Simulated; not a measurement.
# TbAg, a composed functional: a self-consistent calculation at fixed positions

Program: an electronic-structure code (development build), plane waves with its own PAW datasets. The cell matches entry 1509555 of the Crystallography Open Database, at 1.036 times its volume per atom.

## Input

Lengths are in Å, energies in eV and positions fractional. Keys for the starting density, mixing and convergence are left out.

```yaml
crystal:
  lattice:
    - [3.65523616, 0.0, 0.0]
    - [0.0, 3.65523616, 0.0]
    - [0.0, 0.0, 3.66940375]
  atoms:
    - { symbol: Tb, position: [0.5, 0.5, 0.5], spin: 6.0 }
    - { symbol: Ag, position: [0.0, 0.0, 0.0] }
kpoints:
  mp_grid: { grid: [5, 5, 5], shift: [0, 0, 0] }
magnetization:
  spin_polarized: true
scf:
  occupations: { method: fermi_dirac }
hamiltonian:
  pseudopotentials: { kind: paw }
  xc: { preset: r2scan0, exx: 0.216 }
basis:
  ecutwfc: 500
```

## Result

- Free energy: -17558.6542 eV per cell, -8779.3271 eV per atom (its zero depends on the PAW datasets)
- Energy extrapolated to zero smearing: -17558.6477 eV per cell
- Valence electrons: 38
- k-points at the start of the run: 18
- Spin: collinear
- Total spin moment of the cell: about 6.1 μB

Electrons near each atom are the smooth valence density's integral over a sphere (radii in Å: Tb 1.40, Ag 1.40). The spheres may overlap, only waves up to 11 Å⁻¹ are summed, and the values aren't ionic charges. The spin moments are the program's own, from other spheres that don't overlap.

| Atom | Electrons | Spin moment, μB |
|---|---|---|
| Tb 1 | 16.56 | 6.07 |
| Ag 2 | 18.18 | -0.03 |

Long-wave Fourier components of the smooth valence density, as the integral over the cell of the density times exp(-iG·r), in electrons:

| h k l | d, Å | Re | Im |
|---|---|---|---|
| 0 0 1 | 3.669 | 1.31 | 0.00 |
| 0 1 0 | 3.655 | 1.32 | 0.00 |
| 1 0 0 | 3.655 | 1.32 | 0.00 |
| 0 1 1 | 2.590 | 21.3 | 0.00 |
| 0 1 -1 | 2.590 | 21.2 | 0.00 |
| 1 0 1 | 2.590 | 21.2 | 0.00 |
| 1 0 -1 | 2.590 | 21.3 | 0.00 |
| 1 1 0 | 2.585 | 21.2 | 0.00 |
| 1 -1 0 | 2.585 | 21.2 | 0.00 |
| 1 1 1 | 2.113 | 0.64 | 0.00 |
| 1 1 -1 | 2.113 | 0.64 | 0.00 |
| 1 -1 1 | 2.113 | 0.62 | 0.00 |
| 1 -1 -1 | 2.113 | 0.64 | 0.00 |
| 0 0 2 | 1.835 | 14.0 | 0.00 |

This state isn't known to be the ground state. A hybrid can settle in a wrong state on a partly filled d or f shell, so these values are doubtful.
